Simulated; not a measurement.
# Ru4S8, r2SCAN: a self-consistent calculation at fixed positions

Program: an electronic-structure code (development build), plane waves with its own PAW datasets. The cell is a slab in vacuum. It was generated, and needn't be a real material.

## Input

Lengths are in Å, energies in eV and positions fractional. Keys for the starting density, mixing and convergence are left out.

```yaml
crystal:
  lattice:
    - [5.758271, 0.0, 0.0]
    - [0.413462, -5.560501, 0.0]
    - [0.0, 0.0, 21.84534419]
  atoms:
    - { symbol: Ru, position: [0.997994, 0.017144, 0.60529709] }
    - { symbol: Ru, position: [0.53676, 0.563109, 0.61090107] }
    - { symbol: Ru, position: [0.478018, 0.003697, 0.48193021] }
    - { symbol: Ru, position: [0.979558, 0.523801, 0.47706412] }
    - { symbol: S, position: [0.583397, 0.650461, 0.50980541] }
    - { symbol: S, position: [0.888968, 0.118833, 0.4539496] }
    - { symbol: S, position: [0.133363, 0.366831, 0.58063101] }
    - { symbol: S, position: [0.417989, 0.892989, 0.38909893] }
    - { symbol: S, position: [0.366567, 0.418326, 0.44409776] }
    - { symbol: S, position: [0.14983, 0.88496, 0.50998831] }
    - { symbol: S, position: [0.86805, 0.577645, 0.39297927] }
    - { symbol: S, position: [0.6062, 0.144093, 0.5766595] }
kpoints:
  mp_grid: { grid: [3, 3, 1], shift: [0.5, 0.0, 0.0] }
magnetization:
  spin_polarized: false
scf:
  occupations: { method: fermi_dirac, width: 0.0165 }
  lower_state_search: "off"
hamiltonian:
  pseudopotentials: { kind: paw }
  xc: r2scan
efield:
  axis: 3
  dipole_correction: true
  amplitude: -0.106
basis:
  ecutwfc: 500
```

## Result

- Free energy: -30803.5605 eV per cell, -2566.9634 eV per atom (its zero depends on the PAW datasets)
- Energy extrapolated to zero smearing: -30803.5519 eV per cell
- Valence electrons: 112
- k-points at the start of the run: 5
- Spin: not polarised

Electrons near each atom are the smooth valence density's integral over a sphere (radii in Å: Ru 1.40, S 1.32). The spheres may overlap, only waves up to 11 Å⁻¹ are summed, and the values aren't ionic charges.

| Atom | Electrons |
|---|---|
| Ru 1 | 15.08 |
| Ru 2 | 14.88 |
| Ru 3 | 15.93 |
| Ru 4 | 15.69 |
| S 5 | 5.77 |
| S 6 | 5.31 |
| S 7 | 5.35 |
| S 8 | 5.24 |
| S 9 | 5.31 |
| S 10 | 5.71 |
| S 11 | 5.55 |
| S 12 | 5.38 |

Long-wave Fourier components of the smooth valence density, as its integral over the cell times exp(-iG·r), in electrons:

| h k l | d, Å | Re | Im |
|---|---|---|---|
| 0 0 1 | 21.845 | -98.5 | 10.9 |
| 0 0 2 | 10.923 | 64.6 | -15.2 |
| 0 0 3 | 7.282 | -25.9 | 9.75 |
| 1 0 0 | 5.742 | -1.95 | 1.76 |
| 0 1 0 | 5.561 | 0.62 | 4.68 |
| 1 0 1 | 5.554 | 0.16 | -1.05 |
| 1 0 -1 | 5.554 | 2.72 | -0.97 |
| 0 0 4 | 5.461 | -1.85 | 3.55 |
| 0 1 1 | 5.389 | 1.41 | -2.64 |
| 0 1 -1 | 5.389 | -3.24 | -4.77 |
| 1 0 2 | 5.083 | 1.56 | -0.72 |
| 1 0 -2 | 5.083 | -2.20 | -0.94 |
| 0 1 2 | 4.955 | -1.88 | -0.67 |
| 0 1 -2 | 4.955 | 5.11 | 3.84 |

This state isn't known to be the ground state.
